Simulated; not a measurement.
# Nb2O4Na2, r2SCAN with spin-orbit coupling: a self-consistent calculation at fixed positions

Program: an electronic-structure code (development build), plane waves with its own PAW datasets. The cell matches entry 1542166 of the Crystallography Open Database, at 1.027 times its volume per atom.

## Input

Lengths are in Å, energies in eV and positions fractional. Keys for the starting density, mixing and convergence are left out.

```yaml
crystal:
  lattice:
    - [2.981262, 0.0, 0.0]
    - [-1.490631, 2.581854, 0.0]
    - [0.0, 0.0, 11.750512]
  atoms:
    - { symbol: Nb, position: [0.6667, 0.3333, 0.25], spin: 1, spin_axis: [0.0, 0.0, 1.0] }
    - { symbol: Nb, position: [0.3334, 0.6667, 0.75], spin: 1, spin_axis: [0.0, 0.0, 1.0] }
    - { symbol: O, position: [0.3333, 0.6667, 0.1418] }
    - { symbol: O, position: [0.6666, 0.3333, 0.6418] }
    - { symbol: O, position: [0.3333, 0.6667, 0.3582] }
    - { symbol: O, position: [0.6667, 0.3334, 0.8582] }
    - { symbol: Na, position: [0.0, 0.0, 0.0] }
    - { symbol: Na, position: [0.0, 0.0, 0.5] }
kpoints:
  mp_grid: { grid: [7, 7, 2], shift: [0.0, 0.0, 0.0] }
magnetization:
  noncollinear: true
  spin_orbit: true
scf:
  occupations: { method: fermi_dirac }
hamiltonian:
  pseudopotentials: { kind: paw_fr }
  xc: r2scan
basis:
  ecutwfc: 500
```

## Result

- Free energy: -14377.0340 eV per cell, -1797.1293 eV per atom (its zero depends on the PAW datasets)
- Energy extrapolated to zero smearing: -14377.0340 eV per cell
- Valence electrons: 68
- k-points at the start of the run: 98
- Spin: spinor wavefunctions, with every site's spin moment under 0.01 μB

Electrons near each atom are the smooth valence density's integral over a sphere (radii in Å: Nb 1.40, O 0.95, Na 1.40). The spheres may overlap, only waves up to 11 Å⁻¹ are summed, and the values aren't ionic charges.

| Atom | Electrons |
|---|---|
| Nb 1 | 11.70 |
| Nb 2 | 11.70 |
| O 3 | 5.78 |
| O 4 | 5.78 |
| O 5 | 5.78 |
| O 6 | 5.78 |
| Na 7 | 8.47 |
| Na 8 | 8.47 |

Long-wave Fourier components of the smooth valence density, as its integral over the cell times exp(-iG·r), in electrons:

| h k l | d, Å | Re | Im |
|---|---|---|---|
| 0 0 2 | 5.875 | -9.91 | 0.00 |
| 0 0 4 | 2.938 | 10.2 | 0.00 |
| 0 1 0 | 2.582 | -1.04 | 0.00 |
| 1 0 0 | 2.582 | -1.05 | 0.00 |
| 1 -1 0 | 2.582 | -1.05 | 0.00 |
| 0 1 1 | 2.522 | 1.23 | 0.00 |
| 0 1 -1 | 2.522 | -1.24 | 0.00 |
| 1 0 1 | 2.522 | -1.23 | 0.00 |
| 1 0 -1 | 2.522 | 1.24 | 0.01 |
| 1 -1 1 | 2.522 | 1.24 | 0.01 |
| 1 -1 -1 | 2.522 | -1.24 | -0.01 |
| 0 1 2 | 2.364 | 18.2 | 0.00 |
| 0 1 -2 | 2.364 | 18.3 | 0.00 |
| 1 0 2 | 2.364 | 18.3 | 0.00 |

This state isn't known to be the ground state.
